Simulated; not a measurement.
# Ag2YIn, HSE06 with spin-orbit coupling: a self-consistent calculation at fixed positions

Program: an electronic-structure code (development build), plane waves with its own PAW datasets. The cell is strained, with displaced atoms. It was generated, and needn't be a real material.

## Input

Lengths are in Å, energies in eV and positions fractional. Keys for the starting density, mixing and convergence are left out.

```yaml
crystal:
  lattice:
    - [0.029136, 3.290541, 3.366223]
    - [3.358046, -0.004652, 3.400012]
    - [3.343714, 3.309998, 0.00968]
  atoms:
    - { symbol: Ag, position: [0.345673, 0.270089, 0.17773] }
    - { symbol: Ag, position: [0.695578, 0.821632, 0.744737] }
    - { symbol: "Y", position: [0.42185, 0.514607, 0.528269] }
    - { symbol: In, position: [0.018544, 0.034685, 0.986852] }
kpoints:
  mp_grid: { grid: [3, 3, 3], shift: [0, 0, 0] }
magnetization:
  noncollinear: true
  spin_orbit: true
scf:
  occupations: { method: fermi_dirac }
hamiltonian:
  pseudopotentials: { kind: paw_fr }
  xc: hse06
basis:
  ecutwfc: 420
```

## Result

The hybrid ran on the mesh above. Its free energy and density were then corrected to a 5×5×5 mesh, by adding the change that a PBE run showed between the two meshes.

- Free energy: -24635.6771 eV per cell, -6158.9193 eV per atom (its zero depends on the PAW datasets)
- Valence electrons: 62
- k-points at the start of the run: 14
- Spin: spinor wavefunctions, with every site's spin moment under 0.01 μB

Electrons near each atom are the smooth valence density's integral over a sphere (radii in Å: Ag 1.40, Y 1.40, In 1.40). The spheres may overlap, only waves up to 11 Å⁻¹ are summed, and the values aren't ionic charges.

| Atom | Electrons |
|---|---|
| Ag 1 | 18.41 |
| Ag 2 | 18.38 |
| Y 3 | 9.13 |
| In 4 | 11.73 |

Long-wave Fourier components of the smooth valence density, as the integral over the cell of the density times exp(-iG·r), in electrons:

| h k l | d, Å | Re | Im |
|---|---|---|---|
| 0 1 0 | 3.875 | 6.80 | -2.72 |
| 1 1 1 | 3.868 | 5.18 | -4.30 |
| 0 0 1 | 3.854 | 8.46 | 3.45 |
| 1 0 0 | 3.824 | -10.0 | -2.50 |
| 1 1 0 | 3.378 | -10.5 | 10.2 |
| 0 1 1 | 3.336 | -11.4 | -1.56 |
| 1 0 1 | 3.303 | -12.2 | -1.46 |
| 1 2 1 | 2.389 | 27.5 | -11.4 |
| 0 1 -1 | 2.370 | 27.0 | -11.8 |
| 1 0 -1 | 2.358 | 23.4 | -4.60 |
| 2 1 1 | 2.353 | 24.6 | -4.76 |
| 1 1 2 | 2.352 | 29.6 | 0.58 |
| 1 -1 0 | 2.342 | 25.0 | 5.21 |
| 1 2 0 | 2.041 | 3.26 | -5.12 |

This state isn't known to be the ground state.
